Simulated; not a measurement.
# Ag4HgP2, a composed functional: a self-consistent calculation at fixed positions

Program: an electronic-structure code (development build), plane waves with its own PAW datasets. The cell is a known structure type with other elements put in, at an estimated volume. It was generated, and needn't be a real material.

## Input

Lengths are in Å, energies in eV and positions fractional. Keys for the starting density, mixing and convergence are left out.

```yaml
crystal:
  lattice:
    - [4.940984, 0.0, 0.0]
    - [-2.470492, 4.279023, 0.0]
    - [0.0, -2.852679, 8.368822]
  atoms:
    - { symbol: Ag, position: [0.2075, 0.415, 0.6225] }
    - { symbol: Ag, position: [0.7925, 0.585, 0.3775] }
    - { symbol: Hg, position: [0.0, 0.0, 0.0] }
    - { symbol: P, position: [0.0933, 0.1866, 0.2799] }
    - { symbol: P, position: [0.9067, 0.8134, 0.7201] }
    - { symbol: Ag, position: [0.4019, 0.8038, 0.2057] }
    - { symbol: Ag, position: [0.5981, 0.1962, 0.7943] }
kpoints:
  mp_grid: { grid: [4, 5, 2], shift: [0.5, 0.0, 0.5] }
magnetization:
  spin_polarized: false
scf:
  occupations: { method: methfessel_paxton, width: 0.0853 }
  lower_state_search: "off"
hamiltonian:
  pseudopotentials: { kind: paw }
  xc: { exchange: r2scan, correlation: pbe }
basis:
  ecutwfc: 500
```

## Result

- Free energy: -45755.7486 eV per cell, -6536.5355 eV per atom (its zero depends on the PAW datasets)
- Energy extrapolated to zero smearing: -45755.7486 eV per cell
- Valence electrons: 106
- k-points at the start of the run: 20
- Spin: not polarised

Electrons near each atom are the smooth valence density's integral over a sphere (radii in Å: Ag 1.40, Hg 1.40, P 1.39). The spheres may overlap, only waves up to 11 Å⁻¹ are summed, and the values aren't ionic charges.

| Atom | Electrons |
|---|---|
| Ag 1 | 17.83 |
| Ag 2 | 17.83 |
| Hg 3 | 18.74 |
| P 4 | 4.42 |
| P 5 | 4.42 |
| Ag 6 | 17.85 |
| Ag 7 | 17.85 |

Long-wave Fourier components of the smooth valence density, as its integral over the cell times exp(-iG·r), in electrons:

| h k l | d, Å | Re | Im |
|---|---|---|---|
| 0 0 1 | 8.369 | 1.08 | 0.00 |
| 1 0 0 | 4.218 | 3.68 | 0.00 |
| 1 -1 0 | 4.218 | 3.69 | 0.00 |
| 0 1 -1 | 4.218 | 3.69 | 0.00 |
| 0 0 2 | 4.184 | -15.2 | 0.00 |
| 1 0 -1 | 4.050 | 1.57 | 0.00 |
| 1 -1 1 | 4.050 | 1.57 | 0.00 |
| 0 1 0 | 4.050 | 1.58 | 0.00 |
| 0 1 -2 | 3.536 | 2.39 | 0.00 |
| 1 0 1 | 3.536 | 2.40 | 0.00 |
| 1 -1 -1 | 3.536 | 2.40 | 0.00 |
| 0 1 1 | 3.257 | 61.9 | 0.00 |
| 1 0 -2 | 3.257 | 61.9 | 0.00 |
| 1 -1 2 | 3.257 | 61.9 | 0.00 |

This state isn't known to be the ground state.
